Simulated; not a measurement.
# Fe9Gd3, PBE: a self-consistent calculation at fixed positions

Program: an electronic-structure code (development build), plane waves with its own PAW datasets. The cell is strained, with displaced atoms. It was generated, and needn't be a real material.

## Input

Lengths are in Å, energies in eV and positions fractional. Keys for the starting density, mixing and convergence are left out.

```yaml
crystal:
  lattice:
    - [5.196036, -0.033048, 0.029415]
    - [-2.626638, 4.459692, -0.021384]
    - [-2.560666, 1.48529, 8.208514]
  atoms:
    - { symbol: Fe, position: [0.606812, 0.412378, 0.251714] }
    - { symbol: Fe, position: [0.554103, 0.937514, 0.263064] }
    - { symbol: Fe, position: [0.071715, 0.446374, 0.232709] }
    - { symbol: Fe, position: [0.412612, 0.599464, 0.779919] }
    - { symbol: Fe, position: [0.961136, 0.564771, 0.752777] }
    - { symbol: Fe, position: [0.370487, 0.034246, 0.756014] }
    - { symbol: Fe, position: [0.319788, 0.65772, 0.031424] }
    - { symbol: Fe, position: [0.704333, 0.330665, 0.035546] }
    - { symbol: Gd, position: [2.8e-05, 0.965949, 0.010515] }
    - { symbol: Fe, position: [0.476288, 0.504564, 0.466258] }
    - { symbol: Gd, position: [0.124285, 0.842268, 0.438051] }
    - { symbol: Gd, position: [0.816661, 0.085846, 0.610328] }
kpoints:
  mp_grid: { grid: [4, 4, 3], shift: [0.5, 0.5, 0.0] }
magnetization:
  spin_polarized: false
scf:
  occupations: { method: fermi_dirac }
  lower_state_search: "off"
hamiltonian:
  pseudopotentials: { kind: paw }
  xc: pbe
basis:
  ecutwfc: 420
```

## Result

- Free energy: -68296.1881 eV per cell, -5691.3490 eV per atom (its zero depends on the PAW datasets)
- Energy extrapolated to zero smearing: -68294.8124 eV per cell
- Valence electrons: 198
- k-points at the start of the run: 24
- Spin: not polarised

Electrons near each atom are the smooth valence density's integral over a sphere (radii in Å: Fe 1.40, Gd 1.40). The spheres may overlap, only waves up to 11 Å⁻¹ are summed, and the values aren't ionic charges.

| Atom | Electrons |
|---|---|
| Fe 1 | 15.96 |
| Fe 2 | 15.97 |
| Fe 3 | 16.25 |
| Fe 4 | 15.84 |
| Fe 5 | 15.86 |
| Fe 6 | 15.77 |
| Fe 7 | 15.91 |
| Fe 8 | 15.96 |
| Gd 9 | 15.92 |
| Fe 10 | 15.68 |
| Gd 11 | 16.02 |
| Gd 12 | 16.04 |

Long-wave Fourier components of the smooth valence density, as the integral over the cell of the density times exp(-iG·r), in electrons:

| h k l | d, Å | Re | Im |
|---|---|---|---|
| 0 0 1 | 8.225 | 7.29 | -6.50 |
| 1 -1 -1 | 4.428 | -12.0 | -1.30 |
| 1 0 0 | 4.396 | -13.1 | -5.05 |
| 0 1 0 | 4.375 | -17.1 | 11.2 |
| 1 -1 0 | 4.252 | -21.7 | 0.14 |
| 1 0 -1 | 4.184 | -4.78 | -8.19 |
| 0 1 1 | 4.176 | -14.9 | 8.69 |
| 0 0 2 | 4.112 | -17.0 | -4.91 |
| 1 0 1 | 3.629 | 12.9 | 6.26 |
| 1 -1 -2 | 3.621 | 15.8 | -13.7 |
| 0 1 -1 | 3.610 | 1.25 | -12.6 |
| 1 -1 1 | 3.348 | -10.8 | 2.69 |
| 0 1 2 | 3.297 | -3.32 | -0.52 |
| 1 0 -2 | 3.296 | -2.90 | 10.5 |

This state isn't known to be the ground state. Spin polarisation was switched off, and a magnetic state may lie much lower.
